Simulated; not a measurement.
# Te2OsSc6, r2SCAN: a self-consistent calculation at fixed positions

Program: an electronic-structure code (development build), plane waves with its own PAW datasets. The cell is disordered. It was generated, and needn't be a real material.

## Input

Lengths are in Å, energies in eV and positions fractional. Keys for the starting density, mixing and convergence are left out.

```yaml
crystal:
  lattice:
    - [6.187125, 0.270415, 0.917751]
    - [-0.635421, 6.003015, 0.598814]
    - [-0.177087, -0.594004, 5.368409]
  atoms:
    - { symbol: Te, position: [0.893387, 0.414945, 0.902855] }
    - { symbol: Te, position: [0.396168, 0.071957, 0.203858] }
    - { symbol: Os, position: [0.27212, 0.460303, 0.073268] }
    - { symbol: Sc, position: [0.492617, 0.180561, 0.684964] }
    - { symbol: Sc, position: [0.61407, 0.76033, 0.90252] }
    - { symbol: Sc, position: [0.289107, 0.597053, 0.571844] }
    - { symbol: Sc, position: [0.860801, 0.11602, 0.297749] }
    - { symbol: Sc, position: [0.05078, 0.976623, 0.794847] }
    - { symbol: Sc, position: [0.849925, 0.635495, 0.415105] }
kpoints:
  mp_grid: { grid: [3, 3, 4], shift: [0.0, 0.5, 0.5] }
magnetization:
  spin_polarized: false
scf:
  occupations: { method: gaussian, width: 0.0369 }
  lower_state_search: "off"
hamiltonian:
  pseudopotentials: { kind: paw }
  xc: r2scan
basis:
  ecutwfc: 500
```

## Result

- Free energy: -38231.3596 eV per cell, -4247.9288 eV per atom (its zero depends on the PAW datasets)
- Energy extrapolated to zero smearing: -38231.3562 eV per cell
- Valence electrons: 114
- k-points at the start of the run: 18
- Spin: not polarised

Electrons near each atom are the smooth valence density's integral over a sphere (radii in Å: Te 1.40, Os 1.40, Sc 1.40). The spheres may overlap, only waves up to 11 Å⁻¹ are summed, and the values aren't ionic charges.

| Atom | Electrons |
|---|---|
| Te 1 | 14.35 |
| Te 2 | 14.29 |
| Os 3 | 14.84 |
| Sc 4 | 9.62 |
| Sc 5 | 9.68 |
| Sc 6 | 9.58 |
| Sc 7 | 9.56 |
| Sc 8 | 9.55 |
| Sc 9 | 9.50 |

Long-wave Fourier components of the smooth valence density, as the integral over the cell of the density times exp(-iG·r), in electrons:

| h k l | d, Å | Re | Im |
|---|---|---|---|
| 1 0 0 | 6.217 | -0.47 | -5.13 |
| 0 1 0 | 6.060 | -5.97 | -7.90 |
| 0 0 1 | 5.372 | 14.5 | 1.78 |
| 1 -1 0 | 4.442 | -5.05 | 2.04 |
| 1 0 1 | 4.302 | -4.27 | 0.13 |
| 1 1 0 | 4.243 | -12.7 | 4.32 |
| 0 1 -1 | 4.024 | 0.14 | -1.22 |
| 0 1 1 | 4.015 | -11.4 | -12.6 |
| 1 0 -1 | 3.863 | 3.92 | -6.36 |
| 1 -1 1 | 3.565 | 3.33 | 10.6 |
| 1 1 1 | 3.454 | -3.45 | -1.94 |
| 1 -1 -1 | 3.298 | -1.12 | 7.59 |
| 1 1 -1 | 3.219 | -13.0 | -17.6 |
| 2 0 0 | 3.109 | -0.64 | 27.4 |

This state isn't known to be the ground state.
